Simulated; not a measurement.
# ErB2, PBE: a self-consistent calculation at fixed positions

Program: an electronic-structure code (development build), plane waves with its own PAW datasets. The cell is strained, with displaced atoms. It was generated, and needn't be a real material.

## Input

Lengths are in Å, energies in eV and positions fractional. Keys for the starting density, mixing and convergence are left out.

```yaml
crystal:
  lattice:
    - [1.674916, 2.927, 0.013465]
    - [-1.691687, 2.936683, 0.039949]
    - [-0.030601, 0.035634, 3.857375]
  atoms:
    - { symbol: Er, position: [0.997268, 0.05401, 0.978687], spin: 3, spin_axis: [-0.00793, 0.00924, 0.99993] }
    - { symbol: B, position: [0.305088, 0.362014, 0.475128] }
    - { symbol: B, position: [0.663207, 0.657509, 0.480551] }
kpoints:
  mp_grid: { grid: [6, 6, 5], shift: [0.5, 0.0, 0.5] }
magnetization:
  noncollinear: true
  spin_orbit: false
scf:
  occupations: { method: gaussian, width: 0.0312 }
hamiltonian:
  pseudopotentials: { kind: paw }
  xc: pbe
basis:
  ecutwfc: 420
```

## Result

- Free energy: -12400.2518 eV per cell, -4133.4173 eV per atom (its zero depends on the PAW datasets)
- Energy extrapolated to zero smearing: -12400.2510 eV per cell
- Valence electrons: 28
- k-points at the start of the run: 90
- Spin: spinor wavefunctions
- Total spin moment of the cell: about (0.0, 0.0, 2.7) μB

Electrons near each atom are the smooth valence density's integral over a sphere (radii in Å: Er 1.40, B 1.15). The spheres may overlap, only waves up to 11 Å⁻¹ are summed, and the values aren't ionic charges. The spin moments are the program's own, under a smooth weight round each atom that overlaps its neighbours', so an atom can show some of a neighbour's spin and they needn't add up to the total.

| Atom | Electrons | Spin moment (x, y, z), μB |
|---|---|---|
| Er 1 | 20.06 | -0.02, 0.02, 2.63 |
| B 2 | 2.84 | 0.00, 0.00, 0.00 |
| B 3 | 2.85 | 0.00, 0.00, 0.00 |

Long-wave Fourier components of the smooth valence density, as its integral over the cell times exp(-iG·r), in electrons:

| h k l | d, Å | Re | Im |
|---|---|---|---|
| 0 0 1 | 3.857 | 12.7 | 1.70 |
| 1 1 0 | 2.931 | 12.2 | -4.57 |
| 0 1 0 | 2.926 | 11.7 | -4.64 |
| 1 0 0 | 2.912 | 13.0 | 0.13 |
| 0 1 1 | 2.357 | 12.7 | -2.35 |
| 1 1 1 | 2.355 | 12.6 | -2.08 |
| 1 0 -1 | 2.329 | 12.5 | -1.41 |
| 1 0 1 | 2.319 | 12.3 | 1.94 |
| 1 1 -1 | 2.313 | 11.3 | -5.24 |
| 0 1 -1 | 2.306 | 11.4 | -5.53 |
| 0 0 2 | 1.928 | 9.99 | 2.75 |
| 1 2 0 | 1.694 | 6.70 | -4.98 |
| 2 1 0 | 1.686 | 7.92 | -2.38 |
| 1 -1 0 | 1.683 | 7.79 | 2.85 |

This state isn't known to be the ground state. An open f shell has many self-consistent states, and a run often ends in a higher one.
